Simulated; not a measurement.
# SnScPd2, r2SCAN: a self-consistent calculation at fixed positions

Program: an electronic-structure code (development build), plane waves with its own PAW datasets. The cell is strained, with displaced atoms. It was generated, and needn't be a real material.

## Input

Lengths are in Å, energies in eV and positions fractional. Keys for the starting density, mixing and convergence are left out.

```yaml
crystal:
  lattice:
    - [0.014885, 3.293617, 3.353237]
    - [3.313212, 0.00986, 3.358261]
    - [3.312417, 3.297847, 0.010655]
  atoms:
    - { symbol: Sn, position: [0.54803, 0.502368, 0.470348] }
    - { symbol: Sc, position: [0.022347, 0.998587, 0.007271] }
    - { symbol: Pd, position: [0.254339, 0.211446, 0.20916] }
    - { symbol: Pd, position: [0.772995, 0.785359, 0.668292] }
kpoints:
  mp_grid: { grid: [5, 5, 5], shift: [0.5, 0.5, 0.0] }
magnetization:
  spin_polarized: false
scf:
  occupations: { method: fermi_dirac, width: 0.0677 }
  lower_state_search: "off"
hamiltonian:
  pseudopotentials: { kind: paw }
  xc: r2scan
basis:
  ecutwfc: 500
```

## Result

- Free energy: -22153.8609 eV per cell, -5538.4652 eV per atom (its zero depends on the PAW datasets)
- Energy extrapolated to zero smearing: -22153.8459 eV per cell
- Valence electrons: 61
- k-points at the start of the run: 63
- Spin: not polarised

Electrons near each atom are the smooth valence density's integral over a sphere (radii in Å: Sn 1.40, Sc 1.40, Pd 1.40). The spheres may overlap, only waves up to 11 Å⁻¹ are summed, and the values aren't ionic charges.

| Atom | Electrons |
|---|---|
| Sn 1 | 12.36 |
| Sc 2 | 9.61 |
| Pd 3 | 17.42 |
| Pd 4 | 17.41 |

Long-wave Fourier components of the smooth valence density, as the integral over the cell of the density times exp(-iG·r), in electrons:

| h k l | d, Å | Re | Im |
|---|---|---|---|
| 1 1 1 | 3.842 | -6.54 | -1.45 |
| 0 1 0 | 3.826 | 4.07 | 0.28 |
| 0 0 1 | 3.825 | -5.37 | -3.50 |
| 1 0 0 | 3.819 | -0.29 | 1.71 |
| 1 1 0 | 3.350 | -8.93 | -1.86 |
| 0 1 1 | 3.305 | -7.57 | -8.42 |
| 1 0 1 | 3.291 | -8.48 | -9.71 |
| 1 2 1 | 2.358 | 27.4 | 3.61 |
| 2 1 1 | 2.350 | 27.9 | -0.20 |
| 1 0 -1 | 2.348 | 26.6 | -11.6 |
| 0 1 -1 | 2.346 | 27.1 | -7.29 |
| 1 1 2 | 2.337 | 25.0 | 11.0 |
| 1 -1 0 | 2.327 | 28.7 | -4.21 |
| 2 2 1 | 2.019 | 5.58 | 2.60 |

This state isn't known to be the ground state.
